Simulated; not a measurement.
# LaFeGe3YSi2Ni2, PBEsol: a self-consistent calculation at fixed positions

Program: an electronic-structure code (development build), plane waves with its own PAW datasets. The cell is a stack of two films. It was generated, and needn't be a real material.

## Input

Lengths are in Å, energies in eV and positions fractional. Keys for the starting density, mixing and convergence are left out.

```yaml
crystal:
  lattice:
    - [5.539474, -0.05457, -0.122049]
    - [1.538376, -3.873896, -0.033458]
    - [-0.185562, 0.000859, 8.632789]
  atoms:
    - { symbol: La, position: [0.049343, 0.547837, 0.062947], spin: 0.0 }
    - { symbol: Fe, position: [0.619978, 0.227627, 0.231993], spin: 4.0 }
    - { symbol: Ge, position: [0.989824, 0.038636, 0.344924], spin: 0.0 }
    - { symbol: Ge, position: [0.452895, 0.833771, 0.177088], spin: 0.0 }
    - { symbol: Ge, position: [0.281724, 0.390808, 0.43223], spin: 0.0 }
    - { symbol: "Y", position: [0.423178, 0.833142, 0.598176], spin: 0.0 }
    - { symbol: Si, position: [0.785201, 0.172418, 0.747012], spin: 0.0 }
    - { symbol: Si, position: [0.367675, 0.36764, 0.83325], spin: 0.0 }
    - { symbol: Ni, position: [0.162289, 0.962261, 0.895279], spin: 2.0 }
    - { symbol: Ni, position: [0.002863, 0.5704, 0.701415], spin: 2.0 }
kpoints:
  mp_grid: { grid: [4, 5, 2], shift: [0.5, 0.0, 0.5] }
magnetization:
  spin_polarized: true
scf:
  occupations: { method: fermi_dirac }
hamiltonian:
  pseudopotentials: { kind: paw }
  xc: pbesol
basis:
  ecutwfc: 420
```

## Result

- Free energy: -40019.8198 eV per cell, -4001.9820 eV per atom (its zero depends on the PAW datasets)
- Energy extrapolated to zero smearing: -40019.7106 eV per cell
- Valence electrons: 124
- k-points at the start of the run: 20
- Spin: collinear
- Total spin moment of the cell: about 1.6 μB

Electrons near each atom are the smooth valence density's integral over a sphere (radii in Å: La 1.40, Fe 1.40, Ge 1.40, Y 1.40, Si 1.40, Ni 1.38). The spheres may overlap, only waves up to 11 Å⁻¹ are summed, and the values aren't ionic charges. The spin moments are the program's own, from other spheres that don't overlap.

| Atom | Electrons | Spin moment, μB |
|---|---|---|
| La 1 | 8.50 | 0.00 |
| Fe 2 | 16.12 | 1.38 |
| Ge 3 | 13.17 | -0.01 |
| Ge 4 | 13.15 | -0.02 |
| Ge 5 | 13.15 | 0.01 |
| Y 6 | 9.08 | 0.01 |
| Si 7 | 3.52 | 0.01 |
| Si 8 | 3.83 | 0.00 |
| Ni 9 | 18.02 | 0.01 |
| Ni 10 | 17.84 | 0.01 |

Long-wave Fourier components of the smooth valence density, as its integral over the cell times exp(-iG·r), in electrons:

| h k l | d, Å | Re | Im |
|---|---|---|---|
| 0 0 1 | 8.627 | -0.95 | -7.92 |
| 1 0 0 | 5.125 | 11.2 | -24.5 |
| 1 0 -1 | 4.487 | -9.19 | -25.1 |
| 1 0 1 | 4.330 | 12.8 | 23.0 |
| 0 0 2 | 4.313 | -21.9 | 3.52 |
| 1 1 0 | 3.863 | 4.43 | 2.77 |
| 0 1 0 | 3.859 | 7.94 | 1.55 |
| 1 1 -1 | 3.566 | 0.42 | 2.48 |
| 0 1 1 | 3.523 | -5.31 | -4.56 |
| 0 1 -1 | 3.522 | 28.9 | 19.5 |
| 1 1 1 | 3.487 | 13.0 | -27.1 |
| 1 0 -2 | 3.368 | -14.1 | -36.8 |
| 1 0 2 | 3.236 | 16.3 | -1.12 |
| 1 1 -2 | 2.922 | -0.70 | -29.4 |

This state isn't known to be the ground state.
